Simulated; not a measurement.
# Nb4Ni4Ge4, r2SCAN: a self-consistent calculation at fixed positions

Program: an electronic-structure code (development build), plane waves with its own PAW datasets. The cell is a slab in vacuum. It was generated, and needn't be a real material.

## Input

Lengths are in Å, energies in eV and positions fractional. Keys for the starting density, mixing and convergence are left out.

```yaml
crystal:
  lattice:
    - [3.728347, 0.0, 0.0]
    - [-0.610913, 9.203656, 0.0]
    - [0.0, 0.0, 20.61954588]
  atoms:
    - { symbol: Nb, position: [0.183536, 0.064071, 0.58776978] }
    - { symbol: Nb, position: [0.685607, 0.548022, 0.57255219] }
    - { symbol: Nb, position: [0.227301, 0.89078, 0.44249974] }
    - { symbol: Nb, position: [0.682463, 0.388984, 0.41223022] }
    - { symbol: Ni, position: [0.203148, 0.328226, 0.52855454] }
    - { symbol: Ni, position: [0.699891, 0.674669, 0.44723091] }
    - { symbol: Ni, position: [0.297483, 0.774776, 0.55463731] }
    - { symbol: Ni, position: [0.716925, 0.121171, 0.46964728] }
    - { symbol: Ge, position: [0.232166, 0.545349, 0.49282795] }
    - { symbol: Ge, position: [0.680685, 0.25013, 0.58490457] }
    - { symbol: Ge, position: [0.301829, 0.175155, 0.42687628] }
    - { symbol: Ge, position: [0.71854, 0.910542, 0.52365696] }
kpoints:
  mp_grid: { grid: [5, 2, 1], shift: [0.5, 0.0, 0.0] }
magnetization:
  spin_polarized: false
scf:
  occupations: { method: fermi_dirac }
  lower_state_search: "off"
hamiltonian:
  pseudopotentials: { kind: paw }
  xc: r2scan
efield:
  axis: 3
  dipole_correction: true
basis:
  ecutwfc: 500
```

## Result

- Free energy: -58837.6344 eV per cell, -4903.1362 eV per atom (its zero depends on the PAW datasets)
- Energy extrapolated to zero smearing: -58837.4435 eV per cell
- Valence electrons: 180
- k-points at the start of the run: 6
- Spin: not polarised

Electrons near each atom are the smooth valence density's integral over a sphere (radii in Å: Nb 1.40, Ni 1.38, Ge 1.40). The spheres may overlap, only waves up to 11 Å⁻¹ are summed, and the values aren't ionic charges.

| Atom | Electrons |
|---|---|
| Nb 1 | 11.30 |
| Nb 2 | 11.27 |
| Nb 3 | 11.35 |
| Nb 4 | 11.16 |
| Ni 5 | 18.15 |
| Ni 6 | 17.76 |
| Ni 7 | 18.07 |
| Ni 8 | 18.55 |
| Ge 9 | 13.80 |
| Ge 10 | 13.39 |
| Ge 11 | 14.09 |
| Ge 12 | 13.90 |

Long-wave Fourier components of the smooth valence density, as the integral over the cell of the density times exp(-iG·r), in electrons:

| h k l | d, Å | Re | Im |
|---|---|---|---|
| 0 0 1 | 20.619 | -166 | 3.44 |
| 0 0 2 | 10.310 | 129 | -5.34 |
| 0 1 0 | 9.204 | 3.37 | -10.2 |
| 0 1 1 | 8.404 | -3.13 | 8.98 |
| 0 1 -1 | 8.404 | -2.99 | 6.18 |
| 0 0 3 | 6.873 | -79.2 | 4.94 |
| 0 1 2 | 6.866 | 2.58 | -2.28 |
| 0 1 -2 | 6.866 | 1.81 | 0.45 |
| 0 1 3 | 5.507 | -1.96 | -7.19 |
| 0 1 -3 | 5.507 | 0.10 | -5.87 |
| 0 0 4 | 5.155 | 30.4 | -2.58 |
| 0 2 0 | 4.602 | -18.3 | -9.52 |
| 0 1 4 | 4.497 | 1.32 | 15.3 |
| 0 1 -4 | 4.497 | -2.39 | 7.24 |

This state isn't known to be the ground state. Spin polarisation was switched off, and a magnetic state may lie much lower.
